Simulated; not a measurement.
# VPbF6, r2SCAN: a self-consistent calculation at fixed positions

Program: an electronic-structure code (development build), plane waves with its own PAW datasets. The cell is a known structure type with other elements put in, at an estimated volume. It was generated, and needn't be a real material.

## Input

Lengths are in Å, energies in eV and positions fractional. Keys for the starting density, mixing and convergence are left out.

```yaml
crystal:
  lattice:
    - [2.647754, 4.586041, 0.0]
    - [-2.647754, 4.586041, 0.0]
    - [-2.647754, 1.528677, 4.693666]
  atoms:
    - { symbol: V, position: [0.0, 0.0, 0.0] }
    - { symbol: Pb, position: [0.5, 0.0, 0.5] }
    - { symbol: F, position: [0.239, 0.859, 0.76] }
    - { symbol: F, position: [0.902, 0.479, 0.76] }
    - { symbol: F, position: [0.619, 0.142, 0.76] }
    - { symbol: F, position: [0.761, 0.141, 0.24] }
    - { symbol: F, position: [0.098, 0.521, 0.24] }
    - { symbol: F, position: [0.381, 0.858, 0.24] }
kpoints:
  mp_grid: { grid: [4, 5, 4], shift: [0.5, 0.5, 0.0] }
magnetization:
  spin_polarized: false
scf:
  occupations: { method: fermi_dirac, width: 0.1334 }
  lower_state_search: "off"
hamiltonian:
  pseudopotentials: { kind: paw }
  xc: r2scan
basis:
  ecutwfc: 500
```

## Result

- Free energy: -19699.2293 eV per cell, -2462.4037 eV per atom (its zero depends on the PAW datasets)
- Energy extrapolated to zero smearing: -19699.0350 eV per cell
- Valence electrons: 69
- k-points at the start of the run: 40
- Spin: not polarised

Electrons near each atom are the smooth valence density's integral over a sphere (radii in Å: V 1.40, Pb 1.40, F 0.96). The spheres may overlap, only waves up to 11 Å⁻¹ are summed, and the values aren't ionic charges.

| Atom | Electrons |
|---|---|
| V 1 | 12.38 |
| Pb 2 | 12.17 |
| F 3 | 6.74 |
| F 4 | 6.74 |
| F 5 | 6.74 |
| F 6 | 6.74 |
| F 7 | 6.74 |
| F 8 | 6.74 |

Long-wave Fourier components of the smooth valence density, as its integral over the cell times exp(-iG·r), in electrons:

| h k l | d, Å | Re | Im |
|---|---|---|---|
| 0 0 1 | 4.694 | 2.35 | 0.00 |
| 0 1 1 | 4.361 | 1.94 | 0.00 |
| 1 0 0 | 4.361 | 1.94 | 0.00 |
| 1 1 0 | 4.361 | 1.94 | 0.00 |
| 0 1 0 | 3.843 | 21.7 | 0.00 |
| 1 0 -1 | 3.843 | 21.7 | 0.00 |
| 1 1 1 | 3.843 | 21.7 | 0.00 |
| 1 1 -1 | 2.792 | 12.0 | 0.00 |
| 0 1 2 | 2.792 | 12.0 | 0.00 |
| 1 0 1 | 2.792 | 12.0 | 0.00 |
| 1 2 1 | 2.648 | -0.82 | 0.00 |
| 1 -1 -1 | 2.648 | -0.82 | 0.00 |
| 2 1 0 | 2.648 | -0.82 | 0.00 |
| 0 1 -1 | 2.400 | -0.11 | 0.00 |

This state isn't known to be the ground state.
